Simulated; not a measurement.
# Cu2O4K2, BLYP: a self-consistent calculation at fixed positions

Program: an electronic-structure code (development build), plane waves with its own PAW datasets. The cell is a known structure type with other elements put in, at an estimated volume. It was generated, and needn't be a real material.

## Input

Lengths are in Å, energies in eV and positions fractional. Keys for the starting density, mixing and convergence are left out.

```yaml
crystal:
  lattice:
    - [4.618439, 0.0, 0.0]
    - [2.30922, -5.806866, 0.0]
    - [0.0, 0.0, -5.24647]
  atoms:
    - { symbol: Cu, position: [0.0, 0.0, 0.75] }
    - { symbol: Cu, position: [0.0, 0.0, 0.25] }
    - { symbol: O, position: [0.104, 0.792, 0.0] }
    - { symbol: O, position: [0.896, 0.208, 0.5] }
    - { symbol: O, position: [0.896, 0.208, 0.0] }
    - { symbol: O, position: [0.104, 0.792, 0.5] }
    - { symbol: K, position: [0.308, 0.384, 0.75] }
    - { symbol: K, position: [0.692, 0.616, 0.25] }
kpoints:
  mp_grid: { grid: [4, 3, 4], shift: [0.0, 0.5, 0.0] }
magnetization:
  spin_polarized: false
scf:
  occupations: { method: fermi_dirac, width: 0.0173 }
  lower_state_search: "off"
hamiltonian:
  pseudopotentials: { kind: paw }
  xc: blyp
basis:
  ecutwfc: 420
```

## Result

- Free energy: -18631.5533 eV per cell, -2328.9442 eV per atom (its zero depends on the PAW datasets)
- Energy extrapolated to zero smearing: -18631.5533 eV per cell
- Valence electrons: 80
- k-points at the start of the run: 21
- Spin: not polarised

Electrons near each atom are the smooth valence density's integral over a sphere (radii in Å: Cu 1.40, O 0.95, K 1.40). The spheres may overlap, only waves up to 11 Å⁻¹ are summed, and the values aren't ionic charges.

| Atom | Electrons |
|---|---|
| Cu 1 | 20.38 |
| Cu 2 | 20.38 |
| O 3 | 5.69 |
| O 4 | 5.69 |
| O 5 | 5.69 |
| O 6 | 5.69 |
| K 7 | 7.85 |
| K 8 | 7.85 |

Long-wave Fourier components of the smooth valence density, as its integral over the cell times exp(-iG·r), in electrons:

| h k l | d, Å | Re | Im |
|---|---|---|---|
| 0 1 0 | 5.807 | 29.5 | 0.00 |
| 1 0 0 | 4.292 | 44.8 | 0.00 |
| 1 1 0 | 4.292 | 44.8 | 0.00 |
| 0 1 1 | 3.893 | 8.22 | 0.00 |
| 0 1 -1 | 3.893 | -8.22 | 0.00 |
| 1 0 1 | 3.322 | 10.3 | 0.00 |
| 1 0 -1 | 3.322 | -10.3 | 0.00 |
| 1 1 1 | 3.322 | -10.3 | 0.00 |
| 1 1 -1 | 3.322 | 10.3 | 0.00 |
| 1 2 0 | 2.967 | 30.6 | 0.00 |
| 1 -1 0 | 2.967 | 30.6 | 0.00 |
| 0 2 0 | 2.903 | 14.0 | 0.00 |
| 0 0 2 | 2.623 | -19.3 | 0.00 |
| 1 2 1 | 2.583 | 4.03 | 0.00 |

This state isn't known to be the ground state.
